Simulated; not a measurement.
# Te2Zr2, r2SCAN: a self-consistent calculation at fixed positions

Program: an electronic-structure code (development build), plane waves with its own PAW datasets. The cell matches entry 1522927 of the Crystallography Open Database, at 1.001 times its volume per atom.

## Input

Lengths are in Å, energies in eV and positions fractional. Keys for the starting density, mixing and convergence are left out.

```yaml
crystal:
  lattice:
    - [3.96390349, 0.0, 0.0]
    - [-1.98195174, 3.43283847, 0.0]
    - [0.0, 0.0, 6.69621556]
  atoms:
    - { symbol: Te, position: [0.3333, 0.6667, 0.25] }
    - { symbol: Te, position: [0.6666, 0.3333, 0.75] }
    - { symbol: Zr, position: [0.0, 0.0, 0.0] }
    - { symbol: Zr, position: [0.0, 0.0, 0.5] }
kpoints:
  mp_grid: { grid: [5, 5, 3], shift: [0.0, 0.0, 0.5] }
magnetization:
  spin_polarized: false
scf:
  occupations: { method: gaussian, width: 0.0115 }
  lower_state_search: "off"
hamiltonian:
  pseudopotentials: { kind: paw }
  xc: r2scan
basis:
  ecutwfc: 500
```

## Result

- Free energy: -22382.6254 eV per cell, -5595.6564 eV per atom (its zero depends on the PAW datasets)
- Energy extrapolated to zero smearing: -22382.6249 eV per cell
- Valence electrons: 56
- k-points at the start of the run: 18
- Spin: not polarised

Electrons near each atom are the smooth valence density's integral over a sphere (radii in Å: Te 1.40, Zr 1.40). The spheres may overlap, only waves up to 11 Å⁻¹ are summed, and the values aren't ionic charges.

| Atom | Electrons |
|---|---|
| Te 1 | 14.47 |
| Te 2 | 14.47 |
| Zr 3 | 10.21 |
| Zr 4 | 10.21 |

Long-wave Fourier components of the smooth valence density, as the integral over the cell of the density times exp(-iG·r), in electrons:

| h k l | d, Å | Re | Im |
|---|---|---|---|
| 1 0 0 | 3.433 | 3.24 | 0.00 |
| 1 -1 0 | 3.433 | 3.24 | 0.00 |
| 0 1 0 | 3.433 | 3.24 | 0.00 |
| 0 0 2 | 3.348 | -7.32 | 0.00 |
| 1 0 1 | 3.055 | -16.5 | -0.01 |
| 1 0 -1 | 3.055 | 16.5 | 0.01 |
| 1 -1 1 | 3.055 | 16.5 | 0.01 |
| 1 -1 -1 | 3.055 | -16.5 | -0.01 |
| 0 1 1 | 3.055 | 16.5 | 0.00 |
| 0 1 -1 | 3.055 | -16.5 | 0.00 |
| 1 0 2 | 2.397 | 16.1 | 0.00 |
| 1 0 -2 | 2.397 | 16.1 | 0.00 |
| 1 -1 2 | 2.397 | 16.1 | 0.00 |
| 1 -1 -2 | 2.397 | 16.1 | 0.00 |

This state isn't known to be the ground state.
